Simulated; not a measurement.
# Ru4Bi2, r2SCAN with spin-orbit coupling: a self-consistent calculation at fixed positions

Program: an electronic-structure code (development build), plane waves with its own PAW datasets. The cell is a known structure type with other elements put in, then strained and with its atoms displaced. It was generated, and needn't be a real material.

## Input

Lengths are in Å, energies in eV and positions fractional. Keys for the starting density, mixing and convergence are left out.

```yaml
crystal:
  lattice:
    - [0.027702, 3.72169, 3.737955]
    - [3.889333, -0.003968, 3.769625]
    - [3.917105, 3.781131, -0.03174]
  atoms:
    - { symbol: Ru, position: [0.619789, 0.601309, 0.625104] }
    - { symbol: Ru, position: [0.146337, 0.602878, 0.632353] }
    - { symbol: Ru, position: [0.608232, 0.620484, 0.144807] }
    - { symbol: Ru, position: [0.669724, 0.119055, 0.582478] }
    - { symbol: Bi, position: [0.012411, 0.957357, 0.004105] }
    - { symbol: Bi, position: [0.245637, 0.241516, 0.278219] }
kpoints:
  mp_grid: { grid: [4, 4, 4], shift: [0.5, 0.0, 0.0] }
magnetization:
  noncollinear: true
  spin_orbit: true
scf:
  occupations: { method: fermi_dirac }
hamiltonian:
  pseudopotentials: { kind: paw_fr }
  xc: r2scan
basis:
  ecutwfc: 500
```

## Result

- Free energy: -48287.0047 eV per cell, -8047.8341 eV per atom (its zero depends on the PAW datasets)
- Energy extrapolated to zero smearing: -48286.8560 eV per cell
- Valence electrons: 94
- k-points at the start of the run: 32
- Spin: spinor wavefunctions, with every site's spin moment under 0.01 μB

Electrons near each atom are the smooth valence density's integral over a sphere (radii in Å: Ru 1.40, Bi 1.40). The spheres may overlap, only waves up to 11 Å⁻¹ are summed, and the values aren't ionic charges.

| Atom | Electrons |
|---|---|
| Ru 1 | 15.21 |
| Ru 2 | 15.21 |
| Ru 3 | 15.19 |
| Ru 4 | 15.20 |
| Bi 5 | 12.86 |
| Bi 6 | 12.89 |

Long-wave Fourier components of the smooth valence density, as its integral over the cell times exp(-iG·r), in electrons:

| h k l | d, Å | Re | Im |
|---|---|---|---|
| 0 0 1 | 4.437 | -11.6 | 3.48 |
| 0 1 0 | 4.395 | -8.96 | 7.09 |
| 1 1 1 | 4.386 | -7.82 | -3.66 |
| 1 0 0 | 4.345 | -6.25 | 5.77 |
| 0 1 1 | 3.889 | 0.23 | 3.18 |
| 1 1 0 | 3.769 | 6.22 | 0.99 |
| 1 0 1 | 3.753 | 2.56 | 0.25 |
| 1 1 2 | 2.720 | 13.5 | 0.26 |
| 1 2 1 | 2.707 | 13.7 | 0.43 |
| 1 0 -1 | 2.706 | 12.8 | -4.45 |
| 0 1 -1 | 2.682 | 13.4 | 7.08 |
| 1 -1 0 | 2.681 | 14.0 | 2.20 |
| 2 1 1 | 2.637 | 13.4 | -1.42 |
| 0 1 2 | 2.344 | 21.3 | 14.8 |

A later search on this cell and these settings reached a lower state, so the state above isn't the ground state.
